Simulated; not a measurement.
# Tb2Pt4, r2SCAN: a self-consistent calculation at fixed positions

Program: an electronic-structure code (development build), plane waves with its own PAW datasets. The cell matches entry 1537898 of the Crystallography Open Database, at 0.976 times its volume per atom.

## Input

Lengths are in Å, energies in eV and positions fractional. Keys for the starting density, mixing and convergence are left out.

```yaml
crystal:
  lattice:
    - [0.0, 3.778155, 3.778155]
    - [3.778155, 0.0, 3.778155]
    - [3.778155, 3.778155, 0.0]
  atoms:
    - { symbol: Tb, position: [0.0, 0.0, 0.0] }
    - { symbol: Tb, position: [0.25, 0.25, 0.25] }
    - { symbol: Pt, position: [0.625, 0.625, 0.625] }
    - { symbol: Pt, position: [0.125, 0.625, 0.625] }
    - { symbol: Pt, position: [0.625, 0.625, 0.125] }
    - { symbol: Pt, position: [0.625, 0.125, 0.625] }
kpoints:
  mp_grid: { grid: [4, 4, 4], shift: [0.0, 0.0, 0.0] }
magnetization:
  spin_polarized: true
scf:
  occupations: { method: fermi_dirac, width: 0.0345 }
hamiltonian:
  pseudopotentials: { kind: paw }
  xc: r2scan
basis:
  ecutwfc: 500
```

## Result

- Free energy: -70068.0584 eV per cell, -11678.0097 eV per atom (its zero depends on the PAW datasets)
- Energy extrapolated to zero smearing: -70068.0520 eV per cell
- Valence electrons: 110
- k-points at the start of the run: 8
- Spin: collinear
- Total spin moment of the cell: about 12.4 μB

Electrons near each atom are the smooth valence density's integral over a sphere (radii in Å: Tb 1.40, Pt 1.40). The spheres may overlap, only waves up to 11 Å⁻¹ are summed, and the values aren't ionic charges. The spin moments are the program's own, from other spheres that don't overlap.

| Atom | Electrons | Spin moment, μB |
|---|---|---|
| Tb 1 | 16.78 | 6.04 |
| Tb 2 | 16.78 | 6.04 |
| Pt 3 | 17.26 | -0.01 |
| Pt 4 | 17.26 | -0.01 |
| Pt 5 | 17.26 | -0.01 |
| Pt 6 | 17.26 | -0.01 |

Long-wave Fourier components of the smooth valence density, as its integral over the cell times exp(-iG·r), in electrons:

| h k l | d, Å | Re | Im |
|---|---|---|---|
| 0 1 0 | 4.363 | -5.42 | 5.42 |
| 1 0 0 | 4.363 | -5.42 | 5.42 |
| 0 0 1 | 4.363 | -5.42 | 5.42 |
| 1 1 1 | 4.363 | -5.42 | -5.42 |
| 1 -1 0 | 2.672 | 20.7 | 0.00 |
| 0 1 -1 | 2.672 | 20.7 | 0.00 |
| 1 0 -1 | 2.672 | 20.7 | 0.00 |
| 1 2 1 | 2.672 | 20.7 | 0.00 |
| 2 1 1 | 2.672 | 20.7 | 0.00 |
| 1 1 2 | 2.672 | 20.7 | 0.00 |
| 0 2 1 | 2.278 | 20.1 | 20.1 |
| 1 2 0 | 2.278 | 20.1 | 20.1 |
| 1 -1 1 | 2.278 | 20.1 | -20.1 |
| 1 -1 -1 | 2.278 | 20.1 | 20.1 |

This state isn't known to be the ground state. An open f shell has many self-consistent states, and a run often ends in a higher one.
